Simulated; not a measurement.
# Mn2P2Rb2, PBE0: a self-consistent calculation at fixed positions

Program: an electronic-structure code (development build), plane waves with its own PAW datasets. The cell is strained, with displaced atoms. It was generated, and needn't be a real material.

## Input

Lengths are in Å, energies in eV and positions fractional. Keys for the starting density, mixing and convergence are left out.

```yaml
crystal:
  lattice:
    - [4.228023, -0.005733, -0.004478]
    - [-0.005733, 4.21559, -0.012833]
    - [-0.00835, -0.023929, 7.919781]
  atoms:
    - { symbol: Mn, position: [0.007548, 0.001995, 0.993855], spin: 4.5 }
    - { symbol: Mn, position: [0.509037, 0.492095, 0.007638], spin: -4.5 }
    - { symbol: P, position: [0.978621, 0.496317, 0.185265] }
    - { symbol: P, position: [0.531064, 0.994336, 0.832218] }
    - { symbol: Rb, position: [0.018016, 0.510123, 0.643685] }
    - { symbol: Rb, position: [0.510094, 0.000312, 0.363184] }
kpoints:
  mp_grid: { grid: [3, 3, 1], shift: [0, 0, 0] }
magnetization:
  spin_polarized: true
scf:
  occupations: { method: methfessel_paxton, width: 0.061 }
hamiltonian:
  pseudopotentials: { kind: paw }
  xc: pbe0
basis:
  ecutwfc: 420
```

## Result

The hybrid ran on the mesh above. Its free energy and density were then corrected to a 4×4×3 mesh, by adding the change that a PBE run showed between the two meshes.

- Free energy: -15851.8795 eV per cell, -2641.9799 eV per atom (its zero depends on the PAW datasets)
- Valence electrons: 58
- k-points at the start of the run: 5
- Spin: collinear
- Total spin moment of the cell: about 0.0 μB

Electrons near each atom are the smooth valence density's integral over a sphere (radii in Å: Mn 1.40, P 1.39, Rb 1.40). The spheres may overlap, only waves up to 11 Å⁻¹ are summed, and the values aren't ionic charges. The spin moments are the program's own, from other spheres that don't overlap.

| Atom | Electrons | Spin moment, μB |
|---|---|---|
| Mn 1 | 14.17 | 4.07 |
| Mn 2 | 14.16 | -4.11 |
| P 3 | 4.63 | 0.00 |
| P 4 | 4.70 | 0.00 |
| Rb 5 | 7.51 | 0.00 |
| Rb 6 | 7.51 | 0.00 |

Long-wave Fourier components of the smooth valence density, as the integral over the cell of the density times exp(-iG·r), in electrons:

| h k l | d, Å | Re | Im |
|---|---|---|---|
| 0 0 1 | 7.920 | 22.2 | -0.15 |
| 1 0 0 | 4.228 | 0.01 | 0.89 |
| 0 1 0 | 4.215 | 0.03 | -0.36 |
| 0 0 2 | 3.960 | 17.7 | 0.28 |
| 1 0 -1 | 3.733 | -0.69 | -3.49 |
| 0 1 -1 | 3.731 | 0.55 | 1.24 |
| 1 0 1 | 3.727 | 0.59 | 4.85 |
| 0 1 1 | 3.712 | -0.33 | -3.05 |
| 1 -1 0 | 2.989 | 8.57 | -0.77 |
| 1 1 0 | 2.981 | 8.68 | 0.31 |
| 0 1 -2 | 2.895 | 0.52 | -12.8 |
| 1 0 -2 | 2.893 | 0.09 | 8.44 |
| 1 0 2 | 2.887 | -1.30 | -8.69 |
| 0 1 2 | 2.877 | 0.77 | 11.4 |

This state isn't known to be the ground state. The atoms' spin moments are those before the correction to the finer mesh.
